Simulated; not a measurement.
# F11NaZr2Ag, r2SCAN: a self-consistent calculation at fixed positions

Program: an electronic-structure code (development build), plane waves with its own PAW datasets. The cell is disordered. It was generated, and needn't be a real material.

## Input

Lengths are in Å, energies in eV and positions fractional. Keys for the starting density, mixing and convergence are left out.

```yaml
crystal:
  lattice:
    - [7.398179, 0.776863, 1.665834]
    - [1.238731, 5.824791, -0.324886]
    - [-0.256268, -0.346927, 5.970243]
  atoms:
    - { symbol: F, position: [0.021737, 0.295299, 0.278367] }
    - { symbol: F, position: [0.376092, 0.401505, 0.749845] }
    - { symbol: F, position: [0.632223, 0.040674, 0.418929] }
    - { symbol: F, position: [0.376719, 0.146206, 0.368883] }
    - { symbol: Na, position: [0.325648, 0.826852, 0.032272] }
    - { symbol: F, position: [0.35513, 0.49734, 0.349171] }
    - { symbol: F, position: [0.318232, 0.822031, 0.493512] }
    - { symbol: F, position: [0.097286, 0.563199, 0.1882] }
    - { symbol: Zr, position: [0.650708, 0.203701, 0.996952] }
    - { symbol: Zr, position: [0.021501, 0.660494, 0.684537] }
    - { symbol: F, position: [0.866536, 0.534535, 0.096569] }
    - { symbol: F, position: [0.329145, 0.099681, 0.688522] }
    - { symbol: F, position: [0.916399, 0.860318, 0.160244] }
    - { symbol: F, position: [0.578227, 0.891996, 0.678151] }
    - { symbol: Ag, position: [0.677979, 0.454124, 0.517247] }
kpoints:
  mp_grid: { grid: [3, 3, 3], shift: [0.0, 0.0, 0.0] }
magnetization:
  spin_polarized: false
scf:
  occupations: { method: fermi_dirac }
  lower_state_search: "off"
hamiltonian:
  pseudopotentials: { kind: paw }
  xc: r2scan
basis:
  ecutwfc: 500
```

## Result

- Free energy: -26367.0686 eV per cell, -1757.8046 eV per atom (its zero depends on the PAW datasets)
- Energy extrapolated to zero smearing: -26366.8774 eV per cell
- Valence electrons: 129
- k-points at the start of the run: 14
- Spin: not polarised

Electrons near each atom are the smooth valence density's integral over a sphere (radii in Å: F 0.96, Na 1.40, Zr 1.40, Ag 1.40). The spheres may overlap, only waves up to 11 Å⁻¹ are summed, and the values aren't ionic charges.

| Atom | Electrons |
|---|---|
| F 1 | 6.54 |
| F 2 | 6.59 |
| F 3 | 6.55 |
| F 4 | 6.52 |
| Na 5 | 8.09 |
| F 6 | 6.56 |
| F 7 | 6.51 |
| F 8 | 6.55 |
| Zr 9 | 9.28 |
| Zr 10 | 9.24 |
| F 11 | 6.57 |
| F 12 | 6.51 |
| F 13 | 6.56 |
| F 14 | 6.59 |
| Ag 15 | 17.70 |

Long-wave Fourier components of the smooth valence density, as its integral over the cell times exp(-iG·r), in electrons:

| h k l | d, Å | Re | Im |
|---|---|---|---|
| 1 0 0 | 7.125 | -15.0 | -0.04 |
| 0 0 1 | 5.803 | -19.1 | -8.47 |
| 0 1 0 | 5.617 | -12.7 | -0.77 |
| 1 1 0 | 5.302 | -5.78 | 7.95 |
| 1 0 1 | 5.067 | 19.0 | -15.5 |
| 0 1 -1 | 4.455 | 10.2 | 1.01 |
| 1 0 -1 | 4.088 | 17.3 | 13.6 |
| 1 1 -1 | 3.931 | 0.12 | 11.1 |
| 1 1 1 | 3.897 | 1.27 | 7.67 |
| 1 -1 0 | 3.857 | -22.1 | -19.6 |
| 0 1 1 | 3.716 | 2.11 | 10.1 |
| 1 -1 1 | 3.640 | 2.04 | 10.7 |
| 2 0 0 | 3.563 | -4.33 | 6.65 |
| 2 1 0 | 3.561 | -8.19 | 9.09 |

This state isn't known to be the ground state.
